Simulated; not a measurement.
# Pb2Cd2I2Se4, Hartree-Fock: a self-consistent calculation at fixed positions

Program: an electronic-structure code (development build), plane waves with its own PAW datasets. The cell is a known structure type with other elements put in, then strained and with its atoms displaced. It was generated, and needn't be a real material.

## Input

Lengths are in Å, energies in eV and positions fractional. Keys for the starting density, mixing and convergence are left out.

```yaml
crystal:
  lattice:
    - [-0.009686, 4.087108, 0.090046]
    - [6.619446, -2.059334, -0.121411]
    - [0.26562, -0.219285, -10.254685]
  atoms:
    - { symbol: Pb, position: [0.297175, 0.589022, 0.319735] }
    - { symbol: Pb, position: [0.649842, 0.414547, 0.714766] }
    - { symbol: Cd, position: [0.068561, 0.991376, 0.489885] }
    - { symbol: Cd, position: [0.944156, 0.983151, 0.996746] }
    - { symbol: I, position: [0.35095, 0.716498, 0.898536] }
    - { symbol: I, position: [0.618452, 0.278273, 0.0788] }
    - { symbol: Se, position: [0.912895, 0.855378, 0.244263] }
    - { symbol: Se, position: [0.145929, 0.196937, 0.707932] }
    - { symbol: Se, position: [0.361305, 0.694205, 0.571937] }
    - { symbol: Se, position: [0.636899, 0.271851, 0.452697] }
kpoints:
  mp_grid: { grid: [3, 2, 1], shift: [0, 0, 0] }
magnetization:
  spin_polarized: false
scf:
  occupations: { method: fermi_dirac }
hamiltonian:
  pseudopotentials: { kind: paw }
  xc: hf
basis:
  ecutwfc: 420
```

## Result

The hybrid ran on the mesh above. Its free energy and density were then corrected to a 5×3×2 mesh, by adding the change that a PBE run showed between the two meshes.

- Free energy: -76556.0291 eV per cell, -7655.6029 eV per atom (its zero depends on the PAW datasets)
- Valence electrons: 166
- k-points at the start of the run: 4
- Spin: not polarised

Electrons near each atom are the smooth valence density's integral over a sphere (radii in Å: Pb 1.40, Cd 1.40, I 1.40, Se 1.40). The spheres may overlap, only waves up to 11 Å⁻¹ are summed, and the values aren't ionic charges.

| Atom | Electrons |
|---|---|
| Pb 1 | 11.85 |
| Pb 2 | 12.10 |
| Cd 3 | 18.63 |
| Cd 4 | 18.54 |
| I 5 | 15.20 |
| I 6 | 15.16 |
| Se 7 | 15.12 |
| Se 8 | 15.44 |
| Se 9 | 15.09 |
| Se 10 | 15.09 |

Long-wave Fourier components of the smooth valence density, as its integral over the cell times exp(-iG·r), in electrons:

| h k l | d, Å | Re | Im |
|---|---|---|---|
| 0 0 1 | 10.244 | -13.3 | 3.59 |
| 0 1 0 | 6.610 | 16.6 | -0.10 |
| 0 1 1 | 5.651 | 16.7 | -4.05 |
| 0 1 -1 | 5.462 | -3.15 | 11.7 |
| 0 0 2 | 5.122 | 23.4 | -2.88 |
| 0 1 2 | 4.124 | 9.12 | -3.32 |
| 0 1 -2 | 3.978 | 42.3 | -1.54 |
| 1 -1 0 | 3.906 | 21.4 | -3.84 |
| 1 0 0 | 3.898 | 6.17 | -7.75 |
| 1 -1 -1 | 3.715 | 10.3 | 5.16 |
| 1 0 -1 | 3.681 | -14.4 | 22.9 |
| 1 0 1 | 3.607 | 19.4 | 7.50 |
| 1 -1 1 | 3.588 | -8.65 | 5.40 |
| 0 0 3 | 3.414 | 7.82 | -1.03 |

This state isn't known to be the ground state.
